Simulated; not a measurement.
# KScS2, a composed functional: a self-consistent calculation at fixed positions

Program: an electronic-structure code (development build), plane waves with its own PAW datasets. The cell matches entry 2020007 of the Crystallography Open Database, at 1.009 times its volume per atom.

## Input

Lengths are in Å, energies in eV and positions fractional. Keys for the starting density, mixing and convergence are left out.

```yaml
crystal:
  lattice:
    - [3.822027, 0.0, 0.0]
    - [-1.911014, 3.309976, 0.0]
    - [0.0, -2.206648, 7.26138]
  atoms:
    - { symbol: K, position: [0.0, 0.0, 0.0] }
    - { symbol: Sc, position: [0.5, 0.0, 0.5] }
    - { symbol: S, position: [0.23113, 0.46226, 0.69339] }
    - { symbol: S, position: [0.76887, 0.53774, 0.30661] }
kpoints:
  mp_grid: { grid: [3, 4, 2], shift: [0, 0, 0] }
magnetization:
  spin_polarized: false
scf:
  occupations: { method: fermi_dirac }
hamiltonian:
  pseudopotentials: { kind: paw }
  xc:
    exchange: pbe
    correlation: pbe
    exx: { coeff: 0.112, omega: 0.242 }
basis:
  ecutwfc: 420
```

## Result

The hybrid ran on the mesh above. Its free energy and density were then corrected to a 6×6×3 mesh, by adding the change that a PBE run showed between the two meshes.

- Free energy: -5485.9520 eV per cell, -1371.4880 eV per atom (its zero depends on the PAW datasets)
- Valence electrons: 32
- k-points at the start of the run: 14
- Spin: not polarised

Electrons near each atom are the smooth valence density's integral over a sphere (radii in Å: K 1.40, Sc 1.40, S 1.32). The spheres may overlap, only waves up to 11 Å⁻¹ are summed, and the values aren't ionic charges.

| Atom | Electrons |
|---|---|
| K 1 | 7.87 |
| Sc 2 | 9.46 |
| S 3 | 5.41 |
| S 4 | 5.41 |

Long-wave Fourier components of the smooth valence density, as its integral over the cell times exp(-iG·r), in electrons:

| h k l | d, Å | Re | Im |
|---|---|---|---|
| 0 0 1 | 7.261 | -5.53 | 0.00 |
| 0 0 2 | 3.631 | 7.60 | 0.00 |
| 0 1 -1 | 3.272 | -0.47 | 0.00 |
| 1 0 0 | 3.272 | -0.46 | 0.00 |
| 1 -1 0 | 3.272 | -0.47 | 0.00 |
| 0 1 0 | 3.167 | 6.09 | 0.00 |
| 1 0 -1 | 3.167 | 6.09 | 0.00 |
| 1 -1 1 | 3.167 | 6.09 | 0.00 |
| 0 1 -2 | 2.829 | 15.0 | 0.00 |
| 1 0 1 | 2.829 | 15.0 | 0.00 |
| 1 -1 -1 | 2.829 | 15.0 | 0.00 |
| 0 1 1 | 2.636 | 1.18 | 0.00 |
| 1 0 -2 | 2.636 | 1.18 | 0.00 |
| 1 -1 2 | 2.636 | 1.18 | 0.00 |

This state isn't known to be the ground state.
